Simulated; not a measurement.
# F6Y6B2P2, revPBE: a self-consistent calculation at fixed positions

Program: an electronic-structure code (development build), plane waves with its own PAW datasets. The cell is a known structure type with other elements put in, at an estimated volume. It was generated, and needn't be a real material.

## Input

Lengths are in Å, energies in eV and positions fractional. Keys for the starting density, mixing and convergence are left out.

```yaml
crystal:
  lattice:
    - [5.207475, 0.0, 0.0]
    - [-2.603738, 4.509808, 0.0]
    - [0.0, 0.0, 12.581514]
  atoms:
    - { symbol: F, position: [0.51558, 0.03116, 0.25] }
    - { symbol: F, position: [0.48442, 0.51558, 0.75] }
    - { symbol: F, position: [0.96884, 0.48442, 0.25] }
    - { symbol: F, position: [0.48442, 0.96884, 0.75] }
    - { symbol: F, position: [0.51558, 0.48442, 0.25] }
    - { symbol: F, position: [0.03116, 0.51558, 0.75] }
    - { symbol: "Y", position: [0.0, 0.0, 0.25] }
    - { symbol: "Y", position: [0.0, 0.0, 0.75] }
    - { symbol: "Y", position: [0.3333, 0.6667, 0.10001] }
    - { symbol: "Y", position: [0.6666, 0.3333, 0.60001] }
    - { symbol: "Y", position: [0.3333, 0.6667, 0.39999] }
    - { symbol: "Y", position: [0.6667, 0.3334, 0.89999] }
    - { symbol: B, position: [0.3333, 0.6667, 0.75] }
    - { symbol: B, position: [0.6666, 0.3333, 0.25] }
    - { symbol: P, position: [0.0, 0.0, 0.0] }
    - { symbol: P, position: [0.0, 0.0, 0.5] }
kpoints:
  mp_grid: { grid: [4, 4, 2], shift: [0.0, 0.0, 0.5] }
magnetization:
  spin_polarized: false
scf:
  occupations: { method: gaussian, width: 0.0198 }
  lower_state_search: "off"
hamiltonian:
  pseudopotentials: { kind: paw }
  xc: revpbe
basis:
  ecutwfc: 420
```

## Result

- Free energy: -29804.1619 eV per cell, -1862.7601 eV per atom (its zero depends on the PAW datasets)
- Energy extrapolated to zero smearing: -29804.1587 eV per cell
- Valence electrons: 124
- k-points at the start of the run: 16
- Spin: not polarised

Electrons near each atom are the smooth valence density's integral over a sphere (radii in Å: F 0.96, Y 1.40, B 1.15, P 1.39). The spheres may overlap, only waves up to 11 Å⁻¹ are summed, and the values aren't ionic charges.

| Atom | Electrons |
|---|---|
| F 1 | 6.89 |
| F 2 | 6.89 |
| F 3 | 6.89 |
| F 4 | 6.89 |
| F 5 | 6.89 |
| F 6 | 6.89 |
| Y 7 | 9.01 |
| Y 8 | 9.01 |
| Y 9 | 8.84 |
| Y 10 | 8.84 |
| Y 11 | 8.84 |
| Y 12 | 8.84 |
| B 13 | 5.66 |
| B 14 | 5.66 |
| P 15 | 4.21 |
| P 16 | 4.21 |

Long-wave Fourier components of the smooth valence density, as its integral over the cell times exp(-iG·r), in electrons:

| h k l | d, Å | Re | Im |
|---|---|---|---|
| 0 0 2 | 6.291 | -41.9 | 0.00 |
| 0 1 0 | 4.510 | -7.50 | 0.00 |
| 1 -1 0 | 4.510 | -7.51 | -0.01 |
| 1 0 0 | 4.510 | -7.50 | 0.00 |
| 0 1 1 | 4.245 | 6.48 | 0.00 |
| 0 1 -1 | 4.245 | -6.49 | 0.00 |
| 1 -1 1 | 4.245 | 6.48 | 0.00 |
| 1 -1 -1 | 4.245 | -6.48 | 0.00 |
| 1 0 1 | 4.245 | -6.48 | 0.00 |
| 1 0 -1 | 4.245 | 6.49 | 0.00 |
| 0 1 2 | 3.665 | 1.44 | 0.00 |
| 0 1 -2 | 3.665 | 1.44 | 0.00 |
| 1 -1 2 | 3.665 | 1.44 | 0.00 |
| 1 -1 -2 | 3.665 | 1.44 | 0.00 |

This state isn't known to be the ground state.
